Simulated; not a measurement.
# Y2Sb2, PBE: a self-consistent calculation at fixed positions

Program: an electronic-structure code (development build), plane waves with its own PAW datasets. The cell is disordered. It was generated, and needn't be a real material.

## Input

Lengths are in Å, energies in eV and positions fractional. Keys for the starting density, mixing and convergence are left out.

```yaml
crystal:
  lattice:
    - [5.282055, 0.096189, 0.021905]
    - [-0.516014, 5.180985, 0.230264]
    - [-1.101767, 0.460302, 4.559464]
  atoms:
    - { symbol: "Y", position: [0.963641, 0.471537, 0.646319] }
    - { symbol: "Y", position: [0.531192, 0.930244, 0.669292] }
    - { symbol: Sb, position: [0.122632, 0.943645, 0.061999] }
    - { symbol: Sb, position: [0.372407, 0.45852, 0.253747] }
kpoints:
  mp_grid: { grid: [4, 4, 4], shift: [0.0, 0.5, 0.5] }
magnetization:
  spin_polarized: false
scf:
  occupations: { method: fermi_dirac }
  lower_state_search: "off"
hamiltonian:
  pseudopotentials: { kind: paw }
  xc: pbe
basis:
  ecutwfc: 420
```

## Result

- Free energy: -20668.1118 eV per cell, -5167.0280 eV per atom (its zero depends on the PAW datasets)
- Energy extrapolated to zero smearing: -20668.0464 eV per cell
- Valence electrons: 52
- k-points at the start of the run: 32
- Spin: not polarised

Electrons near each atom are the smooth valence density's integral over a sphere (radii in Å: Y 1.40, Sb 1.40). The spheres may overlap, only waves up to 11 Å⁻¹ are summed, and the values aren't ionic charges.

| Atom | Electrons |
|---|---|
| Y 1 | 8.85 |
| Y 2 | 8.85 |
| Sb 3 | 13.21 |
| Sb 4 | 13.21 |

Long-wave Fourier components of the smooth valence density, as its integral over the cell times exp(-iG·r), in electrons:

| h k l | d, Å | Re | Im |
|---|---|---|---|
| 1 0 0 | 5.139 | 0.21 | -13.9 |
| 0 1 0 | 5.137 | -0.98 | 3.10 |
| 0 0 1 | 4.538 | 2.22 | -3.41 |
| 1 0 -1 | 3.843 | 19.3 | -12.2 |
| 1 -1 0 | 3.718 | 1.85 | -0.55 |
| 0 1 1 | 3.684 | 7.45 | 9.13 |
| 1 1 0 | 3.553 | 2.53 | 0.82 |
| 1 -1 -1 | 3.345 | 10.7 | 8.99 |
| 0 1 -1 | 3.174 | 11.6 | -3.24 |
| 1 0 1 | 3.084 | -5.10 | -3.45 |
| 1 1 -1 | 2.865 | 3.47 | 13.3 |
| 1 1 1 | 2.735 | 19.9 | -15.7 |
| 2 0 0 | 2.569 | 7.75 | 0.25 |
| 0 2 0 | 2.568 | 19.3 | 13.6 |

This state isn't known to be the ground state.
